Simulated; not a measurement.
# LiBr6CeCs2, PBE: a self-consistent calculation at fixed positions

Program: an electronic-structure code (development build), plane waves with its own PAW datasets. The cell is a known structure type with other elements put in, at an estimated volume. It was generated, and needn't be a real material.

## Input

Lengths are in Å, energies in eV and positions fractional. Keys for the starting density, mixing and convergence are left out.

```yaml
crystal:
  lattice:
    - [0.0, 5.69300519, 5.69300519]
    - [5.69300519, 0.0, 5.69300519]
    - [5.69300519, 5.69300519, 0.0]
  atoms:
    - { symbol: Li, position: [0.5, 0.5, 0.5] }
    - { symbol: Br, position: [0.7554, 0.2446, 0.2446] }
    - { symbol: Br, position: [0.2446, 0.7554, 0.2446] }
    - { symbol: Br, position: [0.2446, 0.7554, 0.7554] }
    - { symbol: Br, position: [0.7554, 0.2446, 0.7554] }
    - { symbol: Br, position: [0.2446, 0.2446, 0.7554] }
    - { symbol: Br, position: [0.7554, 0.7554, 0.2446] }
    - { symbol: Ce, position: [0.0, 0.0, 0.0] }
    - { symbol: Cs, position: [0.25, 0.25, 0.25] }
    - { symbol: Cs, position: [0.75, 0.75, 0.75] }
kpoints:
  mp_grid: { grid: [3, 3, 3], shift: [0.0, 0.0, 0.0] }
magnetization:
  spin_polarized: true
scf:
  occupations: { method: fermi_dirac }
hamiltonian:
  pseudopotentials: { kind: paw }
  xc: pbe
basis:
  ecutwfc: 420
```

## Result

- Free energy: -34838.7959 eV per cell, -3483.8796 eV per atom (its zero depends on the PAW datasets)
- Energy extrapolated to zero smearing: -34838.7330 eV per cell
- Valence electrons: 75
- k-points at the start of the run: 4
- Spin: collinear
- Total spin moment of the cell: about 1.0 μB

Electrons near each atom are the smooth valence density's integral over a sphere (radii in Å: Li 1.40, Br 1.40, Ce 1.40, Cs 1.40). The spheres may overlap, only waves up to 11 Å⁻¹ are summed, and the values aren't ionic charges. The spin moments are the program's own, from other spheres that don't overlap.

| Atom | Electrons | Spin moment, μB |
|---|---|---|
| Li 1 | 2.32 | 0.00 |
| Br 2 | 6.13 | -0.01 |
| Br 3 | 6.13 | -0.01 |
| Br 4 | 6.13 | -0.01 |
| Br 5 | 6.13 | -0.01 |
| Br 6 | 6.13 | -0.01 |
| Br 7 | 6.13 | -0.01 |
| Ce 8 | 9.42 | 0.97 |
| Cs 9 | 6.67 | 0.00 |
| Cs 10 | 6.67 | 0.00 |

Long-wave Fourier components of the smooth valence density, as its integral over the cell times exp(-iG·r), in electrons:

| h k l | d, Å | Re | Im |
|---|---|---|---|
| 0 0 1 | 6.574 | 8.19 | 0.00 |
| 0 1 0 | 6.574 | 8.19 | 0.00 |
| 1 0 0 | 6.574 | 8.19 | 0.00 |
| 1 1 1 | 6.574 | 8.19 | 0.00 |
| 0 1 1 | 5.693 | 9.69 | 0.00 |
| 1 0 1 | 5.693 | 9.69 | 0.00 |
| 1 1 0 | 5.693 | 9.69 | 0.00 |
| 0 1 -1 | 4.026 | 9.42 | 0.00 |
| 1 0 -1 | 4.026 | 9.42 | 0.00 |
| 1 1 2 | 4.026 | 9.42 | 0.00 |
| 1 2 1 | 4.026 | 9.42 | 0.00 |
| 1 -1 0 | 4.026 | 9.42 | 0.00 |
| 2 1 1 | 4.026 | 9.42 | 0.00 |
| 0 1 2 | 3.433 | 3.50 | 0.00 |

This state isn't known to be the ground state. An open f shell has many self-consistent states, and a run often ends in a higher one.
